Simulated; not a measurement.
# Ru2Ti2N2Au2I2, PBE: a self-consistent calculation at fixed positions

Program: an electronic-structure code (development build), plane waves with its own PAW datasets. The cell is a stack of two films. It was generated, and needn't be a real material.

## Input

Lengths are in Å, energies in eV and positions fractional. Keys for the starting density, mixing and convergence are left out.

```yaml
crystal:
  lattice:
    - [3.492525, -0.009664, -0.077592]
    - [-0.009071, 3.362674, -0.020887]
    - [-0.361735, -0.103745, 16.361679]
  atoms:
    - { symbol: Ru, position: [0.378923, 0.20486, 0.039521] }
    - { symbol: Ru, position: [0.367359, 0.229073, 0.186772] }
    - { symbol: Ti, position: [0.857688, 0.719118, 0.109963] }
    - { symbol: Ti, position: [0.865262, 0.70881, 0.263103] }
    - { symbol: "N", position: [0.538814, 0.529224, 0.839752] }
    - { symbol: "N", position: [0.000214, 0.973178, 0.881871] }
    - { symbol: Au, position: [0.527086, 0.01183, 0.900577] }
    - { symbol: Au, position: [0.015493, 0.555598, 0.8027] }
    - { symbol: I, position: [0.544117, 0.544458, 0.388282] }
    - { symbol: I, position: [0.053432, 0.019424, 0.637673] }
kpoints:
  mp_grid: { grid: [5, 5, 2], shift: [0.5, 0.5, 0.0] }
magnetization:
  spin_polarized: false
scf:
  occupations: { method: fermi_dirac }
  lower_state_search: "off"
hamiltonian:
  pseudopotentials: { kind: paw }
  xc: pbe
basis:
  ecutwfc: 420
```

## Result

- Free energy: -58835.4674 eV per cell, -5883.5467 eV per atom (its zero depends on the PAW datasets)
- Energy extrapolated to zero smearing: -58835.3173 eV per cell
- Valence electrons: 138
- k-points at the start of the run: 26
- Spin: not polarised

Electrons near each atom are the smooth valence density's integral over a sphere (radii in Å: Ru 1.40, Ti 1.40, N 1.02, Au 1.40, I 1.40). The spheres may overlap, only waves up to 11 Å⁻¹ are summed, and the values aren't ionic charges.

| Atom | Electrons |
|---|---|
| Ru 1 | 15.32 |
| Ru 2 | 15.34 |
| Ti 3 | 11.14 |
| Ti 4 | 11.12 |
| N 5 | 5.48 |
| N 6 | 5.61 |
| Au 7 | 19.52 |
| Au 8 | 18.89 |
| I 9 | 15.21 |
| I 10 | 15.00 |

Long-wave Fourier components of the smooth valence density, as its integral over the cell times exp(-iG·r), in electrons:

| h k l | d, Å | Re | Im |
|---|---|---|---|
| 0 0 1 | 16.349 | 33.3 | 0.42 |
| 0 0 2 | 8.174 | -16.0 | 9.65 |
| 0 0 3 | 5.449 | -11.0 | 2.52 |
| 0 0 4 | 4.087 | -31.7 | -3.85 |
| 1 0 0 | 3.490 | -4.83 | -1.90 |
| 1 0 -1 | 3.444 | -15.7 | -23.5 |
| 1 0 1 | 3.382 | -5.98 | 15.2 |
| 0 1 0 | 3.362 | 1.83 | 1.10 |
| 0 1 -1 | 3.302 | 11.5 | -20.1 |
| 0 1 1 | 3.285 | 9.20 | 3.13 |
| 0 0 5 | 3.270 | 14.7 | -22.6 |
| 1 0 -2 | 3.262 | -8.72 | 16.0 |
| 1 0 2 | 3.159 | -32.6 | -21.9 |
| 0 1 -2 | 3.124 | 26.9 | 6.28 |

This state isn't known to be the ground state.
